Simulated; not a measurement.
# O8Li2Fe2P2, BLYP +U: a self-consistent calculation at fixed positions

Program: an electronic-structure code (development build), plane waves with its own PAW datasets. The cell is strained, with displaced atoms. It was generated, and needn't be a real material.

## Input

Lengths are in Å, energies in eV and positions fractional. Keys for the starting density, mixing and convergence are left out.

```yaml
crystal:
  lattice:
    - [2.767928, 4.215194, -0.03651]
    - [2.778205, -4.222068, 0.014694]
    - [0.024326, 0.038191, -6.057047]
  atoms:
    - { symbol: O, position: [0.695981, 0.763885, 0.751813] }
    - { symbol: O, position: [0.322615, 0.240013, 0.248236] }
    - { symbol: O, position: [0.765863, 0.703026, 0.246209] }
    - { symbol: O, position: [0.243408, 0.296935, 0.74916] }
    - { symbol: Li, position: [0.665437, 0.314, 0.747378] }
    - { symbol: Li, position: [0.320538, 0.675338, 0.257791] }
    - { symbol: Fe, position: [0.997595, 0.99028, 0.006534], spin: 4.0 }
    - { symbol: Fe, position: [0.003895, 0.011615, 0.490626], spin: -4.0 }
    - { symbol: P, position: [0.361153, 0.646616, 0.749801] }
    - { symbol: P, position: [0.640992, 0.343519, 0.245168] }
    - { symbol: O, position: [0.254967, 0.749436, 0.95701] }
    - { symbol: O, position: [0.744201, 0.25153, 0.452258] }
    - { symbol: O, position: [0.75712, 0.243983, 0.044959] }
    - { symbol: O, position: [0.252819, 0.748824, 0.547595] }
kpoints:
  mp_grid: { grid: [4, 4, 3], shift: [0.0, 0.0, 0.0] }
magnetization:
  spin_polarized: true
scf:
  occupations: { method: fermi_dirac, width: 0.0164 }
  lower_state_search: "off"
hamiltonian:
  pseudopotentials: { kind: paw }
  xc: blyp
  hubbard: { projectors: atomic, sites: [{ species: Fe, l: d, u_eff: 4.72 }] }
basis:
  ecutwfc: 420
```

## Result

- Free energy: -15465.7732 eV per cell, -1104.6981 eV per atom (its zero depends on the PAW datasets)
- Energy extrapolated to zero smearing: -15465.7732 eV per cell
- Valence electrons: 96
- k-points at the start of the run: 26
- Spin: collinear
- Total spin moment of the cell: about 0.0 μB

Electrons near each atom are the smooth valence density's integral over a sphere (radii in Å: O 0.95, Li 1.40, Fe 1.40, P 1.39). The spheres may overlap, only waves up to 11 Å⁻¹ are summed, and the values aren't ionic charges. The spin moments are the program's own, from other spheres that don't overlap.

| Atom | Electrons | Spin moment, μB |
|---|---|---|
| O 1 | 5.93 | 0.00 |
| O 2 | 6.02 | 0.00 |
| O 3 | 5.85 | 0.00 |
| O 4 | 5.86 | -0.01 |
| Li 5 | 3.45 | 0.00 |
| Li 6 | 3.48 | 0.00 |
| Fe 7 | 15.31 | 3.42 |
| Fe 8 | 15.20 | -3.48 |
| P 9 | 9.48 | 0.00 |
| P 10 | 9.87 | 0.00 |
| O 11 | 5.96 | 0.02 |
| O 12 | 5.97 | -0.02 |
| O 13 | 5.98 | 0.02 |
| O 14 | 5.95 | -0.01 |

Long-wave Fourier components of the smooth valence density, as its integral over the cell times exp(-iG·r), in electrons:

| h k l | d, Å | Re | Im |
|---|---|---|---|
| 0 0 1 | 6.057 | 0.26 | -1.48 |
| 0 1 0 | 4.640 | 19.3 | -0.30 |
| 1 0 0 | 4.629 | 17.4 | 0.04 |
| 1 -1 0 | 4.218 | 20.1 | -0.16 |
| 1 0 1 | 3.702 | 6.63 | -0.53 |
| 0 1 -1 | 3.683 | 6.32 | 2.88 |
| 0 1 1 | 3.683 | -5.76 | 0.55 |
| 1 0 -1 | 3.654 | -5.91 | 1.98 |
| 1 -1 1 | 3.482 | -8.31 | -1.31 |
| 1 -1 -1 | 3.442 | 8.71 | 0.02 |
| 0 0 2 | 3.028 | 12.9 | 0.07 |
| 1 1 0 | 2.773 | 28.4 | 0.87 |
| 1 0 2 | 2.550 | 25.6 | -0.11 |
| 0 1 -2 | 2.536 | 24.5 | -0.24 |

This state isn't known to be the ground state.
